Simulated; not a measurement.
# Lu2I2O2, PBE: a self-consistent calculation at fixed positions

Program: an electronic-structure code (development build), plane waves with its own PAW datasets. The cell is strained, with displaced atoms. It was generated, and needn't be a real material.

## Input

Lengths are in Å, energies in eV and positions fractional. Keys for the starting density, mixing and convergence are left out.

```yaml
crystal:
  lattice:
    - [4.015694, -0.007448, -0.022005]
    - [-0.007448, 3.817608, 0.100697]
    - [-0.052405, 0.239809, 9.236035]
  atoms:
    - { symbol: Lu, position: [0.762685, 0.732111, 0.391535] }
    - { symbol: Lu, position: [0.219833, 0.27313, 0.612771] }
    - { symbol: I, position: [0.234797, 0.294379, 0.178414] }
    - { symbol: I, position: [0.746842, 0.788304, 0.82906] }
    - { symbol: O, position: [0.795283, 0.254327, 0.501588] }
    - { symbol: O, position: [0.259121, 0.726182, 0.515051] }
kpoints:
  mp_grid: { grid: [5, 5, 2], shift: [0.5, 0.0, 0.0] }
magnetization:
  spin_polarized: false
scf:
  occupations: { method: fermi_dirac }
  lower_state_search: "off"
hamiltonian:
  pseudopotentials: { kind: paw }
  xc: pbe
basis:
  ecutwfc: 420
```

## Result

- Free energy: -45635.2365 eV per cell, -7605.8727 eV per atom (its zero depends on the PAW datasets)
- Energy extrapolated to zero smearing: -45635.2365 eV per cell
- Valence electrons: 96
- k-points at the start of the run: 26
- Spin: not polarised

Electrons near each atom are the smooth valence density's integral over a sphere (radii in Å: Lu 1.40, I 1.40, O 0.95). The spheres may overlap, only waves up to 11 Å⁻¹ are summed, and the values aren't ionic charges.

| Atom | Electrons |
|---|---|
| Lu 1 | 23.00 |
| Lu 2 | 23.39 |
| I 3 | 15.11 |
| I 4 | 15.13 |
| O 5 | 5.83 |
| O 6 | 5.82 |

Long-wave Fourier components of the smooth valence density, as its integral over the cell times exp(-iG·r), in electrons:

| h k l | d, Å | Re | Im |
|---|---|---|---|
| 0 0 1 | 9.226 | -33.5 | 0.81 |
| 0 0 2 | 4.613 | 2.59 | -0.59 |
| 1 0 0 | 4.016 | 7.43 | 0.11 |
| 0 1 0 | 3.814 | -6.31 | 0.12 |
| 1 0 -1 | 3.697 | -8.10 | 0.07 |
| 1 0 1 | 3.667 | -1.23 | 0.33 |
| 0 1 1 | 3.591 | 7.90 | 5.12 |
| 0 1 -1 | 3.461 | 0.99 | -4.49 |
| 0 0 3 | 3.075 | -12.2 | 2.21 |
| 1 0 -2 | 3.045 | 52.4 | 4.39 |
| 0 1 2 | 3.018 | -50.0 | 6.39 |
| 1 0 2 | 3.012 | -49.4 | -1.15 |
| 0 1 -2 | 2.867 | 45.9 | -3.26 |
| 1 -1 0 | 2.770 | 40.9 | 10.1 |

This state isn't known to be the ground state.
